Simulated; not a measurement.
# W4I2Br2, RPBE: a self-consistent calculation at fixed positions

Program: an electronic-structure code (development build), plane waves with its own PAW datasets. The cell is a known structure type with other elements put in, then strained and with its atoms displaced. It was generated, and needn't be a real material.

## Input

Lengths are in Å, energies in eV and positions fractional. Keys for the starting density, mixing and convergence are left out.

```yaml
crystal:
  lattice:
    - [4.313397, 0.023609, -0.015833]
    - [0.04024, 7.362109, -0.009586]
    - [-0.039589, -2.532835, 7.031727]
  atoms:
    - { symbol: W, position: [0.044548, 0.774345, 0.25297] }
    - { symbol: W, position: [0.53555, 0.77761, 0.753212] }
    - { symbol: W, position: [0.018033, 0.257366, 0.735701] }
    - { symbol: W, position: [0.529095, 0.221521, 0.271296] }
    - { symbol: I, position: [0.543858, 0.498146, 0.025292] }
    - { symbol: I, position: [0.007939, 0.500403, 0.493859] }
    - { symbol: Br, position: [0.004946, 0.025302, 0.007254] }
    - { symbol: Br, position: [0.564484, 0.995321, 0.507561] }
kpoints:
  mp_grid: { grid: [4, 3, 3], shift: [0.0, 0.5, 0.0] }
magnetization:
  spin_polarized: false
scf:
  occupations: { method: fermi_dirac, width: 0.0624 }
  lower_state_search: "off"
hamiltonian:
  pseudopotentials: { kind: paw }
  xc: rpbe
basis:
  ecutwfc: 420
```

## Result

- Free energy: -62191.5918 eV per cell, -7773.9490 eV per atom (its zero depends on the PAW datasets)
- Energy extrapolated to zero smearing: -62191.4378 eV per cell
- Valence electrons: 104
- k-points at the start of the run: 19
- Spin: not polarised

Electrons near each atom are the smooth valence density's integral over a sphere (radii in Å: W 1.40, I 1.40, Br 1.40). The spheres may overlap, only waves up to 11 Å⁻¹ are summed, and the values aren't ionic charges.

| Atom | Electrons |
|---|---|
| W 1 | 11.93 |
| W 2 | 11.91 |
| W 3 | 11.93 |
| W 4 | 11.95 |
| I 5 | 14.98 |
| I 6 | 15.00 |
| Br 7 | 6.01 |
| Br 8 | 6.06 |

Long-wave Fourier components of the smooth valence density, as its integral over the cell times exp(-iG·r), in electrons:

| h k l | d, Å | Re | Im |
|---|---|---|---|
| 0 0 1 | 7.028 | -2.88 | -2.92 |
| 0 1 0 | 6.923 | -13.0 | -1.01 |
| 0 1 -1 | 6.071 | -0.30 | 0.84 |
| 1 0 0 | 4.313 | 0.81 | 4.64 |
| 0 1 1 | 4.261 | 0.10 | 1.70 |
| 1 0 -1 | 3.688 | -14.1 | 0.81 |
| 0 1 -2 | 3.679 | -19.2 | -3.59 |
| 1 1 0 | 3.674 | -1.23 | -1.78 |
| 1 0 1 | 3.664 | -16.9 | 3.33 |
| 1 -1 0 | 3.648 | -3.33 | -0.11 |
| 0 2 -1 | 3.634 | 5.81 | 1.97 |
| 1 1 -1 | 3.538 | -3.04 | 3.74 |
| 0 0 2 | 3.514 | -4.49 | -1.97 |
| 1 -1 1 | 3.494 | -4.69 | -0.67 |

This state isn't known to be the ground state.
